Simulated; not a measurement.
# HgS4Cd, a composed functional: a self-consistent calculation at fixed positions

Program: an electronic-structure code (development build), plane waves with its own PAW datasets. The cell is strained, with displaced atoms. It was generated, and needn't be a real material.

## Input

Lengths are in Å, energies in eV and positions fractional. Keys for the starting density, mixing and convergence are left out.

```yaml
crystal:
  lattice:
    - [-0.015825, -0.050737, 4.288878]
    - [5.617031, -5.746685, 2.190719]
    - [5.932909, 6.046738, -2.232675]
  atoms:
    - { symbol: Hg, position: [0.999917, 0.993905, 0.017093] }
    - { symbol: S, position: [0.433554, 0.006638, 0.288942] }
    - { symbol: S, position: [0.551548, 0.281146, 0.962278] }
    - { symbol: S, position: [0.140769, 0.973128, 0.703883] }
    - { symbol: S, position: [0.854386, 0.711643, 0.998665] }
    - { symbol: Cd, position: [0.769985, 0.511857, 0.50184] }
kpoints:
  mp_grid: { grid: [5, 3, 2], shift: [0.5, 0.0, 0.0] }
magnetization:
  spin_polarized: false
scf:
  occupations: { method: fermi_dirac }
  lower_state_search: "off"
hamiltonian:
  pseudopotentials: { kind: paw }
  xc: { exchange: rpbe, correlation: pbe }
basis:
  ecutwfc: 420
```

## Result

- Free energy: -25704.9861 eV per cell, -4284.1644 eV per atom (its zero depends on the PAW datasets)
- Energy extrapolated to zero smearing: -25704.6658 eV per cell
- Valence electrons: 64
- k-points at the start of the run: 16
- Spin: not polarised

Electrons near each atom are the smooth valence density's integral over a sphere (radii in Å: Hg 1.40, S 1.32, Cd 1.40). The spheres may overlap, only waves up to 11 Å⁻¹ are summed, and the values aren't ionic charges.

| Atom | Electrons |
|---|---|
| Hg 1 | 18.43 |
| S 2 | 4.86 |
| S 3 | 4.85 |
| S 4 | 4.78 |
| S 5 | 4.87 |
| Cd 6 | 18.47 |

Long-wave Fourier components of the smooth valence density, as its integral over the cell times exp(-iG·r), in electrons:

| h k l | d, Å | Re | Im |
|---|---|---|---|
| 0 0 1 | 8.445 | 7.63 | -0.53 |
| 0 1 0 | 8.022 | 8.26 | 2.71 |
| 0 1 -1 | 5.864 | 30.0 | 1.67 |
| 0 1 1 | 5.769 | 30.2 | -3.17 |
| 0 0 2 | 4.223 | 31.6 | -2.11 |
| 1 1 -1 | 4.058 | 16.1 | 16.9 |
| 1 0 -1 | 4.028 | 11.2 | -13.4 |
| 1 1 0 | 4.011 | 9.68 | -13.8 |
| 0 2 0 | 4.011 | 30.9 | -0.56 |
| 1 0 0 | 3.998 | 14.6 | 15.3 |
| 0 1 -2 | 3.762 | -10.4 | 4.97 |
| 0 1 2 | 3.712 | -6.31 | -1.63 |
| 0 2 -1 | 3.646 | -6.96 | 5.09 |
| 0 2 1 | 3.600 | -9.76 | 0.44 |

This state isn't known to be the ground state.
